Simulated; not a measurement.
# SnAlSc3, r2SCAN: a self-consistent calculation at fixed positions

Program: an electronic-structure code (development build), plane waves with its own PAW datasets. The cell is a known structure type with other elements put in, at an estimated volume. It was generated, and needn't be a real material.

## Input

Lengths are in Å, energies in eV and positions fractional. Keys for the starting density, mixing and convergence are left out.

```yaml
crystal:
  lattice:
    - [4.610216, 0.0, 0.0]
    - [0.0, 4.610216, 0.0]
    - [0.0, 0.0, 4.610216]
  atoms:
    - { symbol: Sn, position: [0.0, 0.0, 0.0] }
    - { symbol: Al, position: [0.5, 0.5, 0.5] }
    - { symbol: Sc, position: [0.5, 0.5, 0.0] }
    - { symbol: Sc, position: [0.0, 0.5, 0.5] }
    - { symbol: Sc, position: [0.5, 0.0, 0.5] }
kpoints:
  mp_grid: { grid: [4, 4, 4], shift: [0.5, 0.5, 0.5] }
magnetization:
  spin_polarized: false
scf:
  occupations: { method: fermi_dirac }
  lower_state_search: "off"
hamiltonian:
  pseudopotentials: { kind: paw }
  xc: r2scan
basis:
  ecutwfc: 500
```

## Result

- Free energy: -12998.9428 eV per cell, -2599.7886 eV per atom (its zero depends on the PAW datasets)
- Energy extrapolated to zero smearing: -12998.9231 eV per cell
- Valence electrons: 50
- k-points at the start of the run: 4
- Spin: not polarised

Electrons near each atom are the smooth valence density's integral over a sphere (radii in Å: Sn 1.40, Al 1.40, Sc 1.40). The spheres may overlap, only waves up to 11 Å⁻¹ are summed, and the values aren't ionic charges.

| Atom | Electrons |
|---|---|
| Sn 1 | 12.32 |
| Al 2 | 3.37 |
| Sc 3 | 9.86 |
| Sc 4 | 9.86 |
| Sc 5 | 9.86 |

Long-wave Fourier components of the smooth valence density, as its integral over the cell times exp(-iG·r), in electrons:

| h k l | d, Å | Re | Im |
|---|---|---|---|
| 0 0 1 | 4.610 | 0.70 | 0.00 |
| 0 1 0 | 4.610 | 0.70 | 0.00 |
| 1 0 0 | 4.610 | 0.70 | 0.00 |
| 0 1 1 | 3.260 | 2.96 | 0.00 |
| 0 1 -1 | 3.260 | 2.96 | 0.00 |
| 1 0 1 | 3.260 | 2.96 | 0.00 |
| 1 0 -1 | 3.260 | 2.96 | 0.00 |
| 1 1 0 | 3.260 | 2.96 | 0.00 |
| 1 -1 0 | 3.260 | 2.96 | 0.00 |
| 1 1 1 | 2.662 | 24.0 | 0.00 |
| 1 1 -1 | 2.662 | 24.0 | 0.00 |
| 1 -1 1 | 2.662 | 24.0 | 0.00 |
| 1 -1 -1 | 2.662 | 24.0 | 0.00 |
| 0 0 2 | 2.305 | 20.7 | 0.00 |

This state isn't known to be the ground state.
